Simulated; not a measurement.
# Li4ZrZn, r2SCAN: a self-consistent calculation at fixed positions

Program: an electronic-structure code (development build), plane waves with its own PAW datasets. The cell is a known structure type with other elements put in, at an estimated volume. It was generated, and needn't be a real material.

## Input

Lengths are in Å, energies in eV and positions fractional. Keys for the starting density, mixing and convergence are left out.

```yaml
crystal:
  lattice:
    - [0.0, 3.512108, 3.512108]
    - [3.512108, 0.0, 3.512108]
    - [3.512108, 3.512108, 0.0]
  atoms:
    - { symbol: Li, position: [0.625, 0.625, 0.625] }
    - { symbol: Li, position: [0.125, 0.625, 0.625] }
    - { symbol: Li, position: [0.625, 0.625, 0.125] }
    - { symbol: Li, position: [0.625, 0.125, 0.625] }
    - { symbol: Zr, position: [0.0, 0.0, 0.0] }
    - { symbol: Zn, position: [0.25, 0.25, 0.25] }
kpoints:
  mp_grid: { grid: [5, 5, 5], shift: [0.0, 0.0, 0.0] }
magnetization:
  spin_polarized: false
scf:
  occupations: { method: methfessel_paxton, width: 0.1488 }
  lower_state_search: "off"
hamiltonian:
  pseudopotentials: { kind: paw }
  xc: r2scan
basis:
  ecutwfc: 500
```

## Result

- Free energy: -8339.7778 eV per cell, -1389.9630 eV per atom (its zero depends on the PAW datasets)
- Energy extrapolated to zero smearing: -8339.7748 eV per cell
- Valence electrons: 36
- k-points at the start of the run: 10
- Spin: not polarised

Electrons near each atom are the smooth valence density's integral over a sphere (radii in Å: Li 1.40, Zr 1.40, Zn 1.40). The spheres may overlap, only waves up to 11 Å⁻¹ are summed, and the values aren't ionic charges.

| Atom | Electrons |
|---|---|
| Li 1 | 2.96 |
| Li 2 | 2.96 |
| Li 3 | 2.96 |
| Li 4 | 2.96 |
| Zr 5 | 9.86 |
| Zn 6 | 11.24 |

Long-wave Fourier components of the smooth valence density, as its integral over the cell times exp(-iG·r), in electrons:

| h k l | d, Å | Re | Im |
|---|---|---|---|
| 0 1 0 | 4.055 | 4.71 | -6.64 |
| 1 0 0 | 4.055 | 4.71 | -6.64 |
| 0 0 1 | 4.055 | 4.71 | -6.64 |
| 1 1 1 | 4.055 | 4.71 | 6.64 |
| 0 1 1 | 3.512 | -2.40 | 0.00 |
| 1 0 1 | 3.512 | -2.40 | 0.00 |
| 1 1 0 | 3.512 | -2.40 | 0.00 |
| 1 -1 0 | 2.483 | 12.0 | 0.00 |
| 0 1 -1 | 2.483 | 12.0 | 0.00 |
| 1 0 -1 | 2.483 | 12.0 | 0.00 |
| 1 2 1 | 2.483 | 12.0 | 0.00 |
| 2 1 1 | 2.483 | 12.0 | 0.00 |
| 1 1 2 | 2.483 | 12.0 | 0.00 |
| 0 2 1 | 2.118 | 5.77 | 8.75 |

This state isn't known to be the ground state.
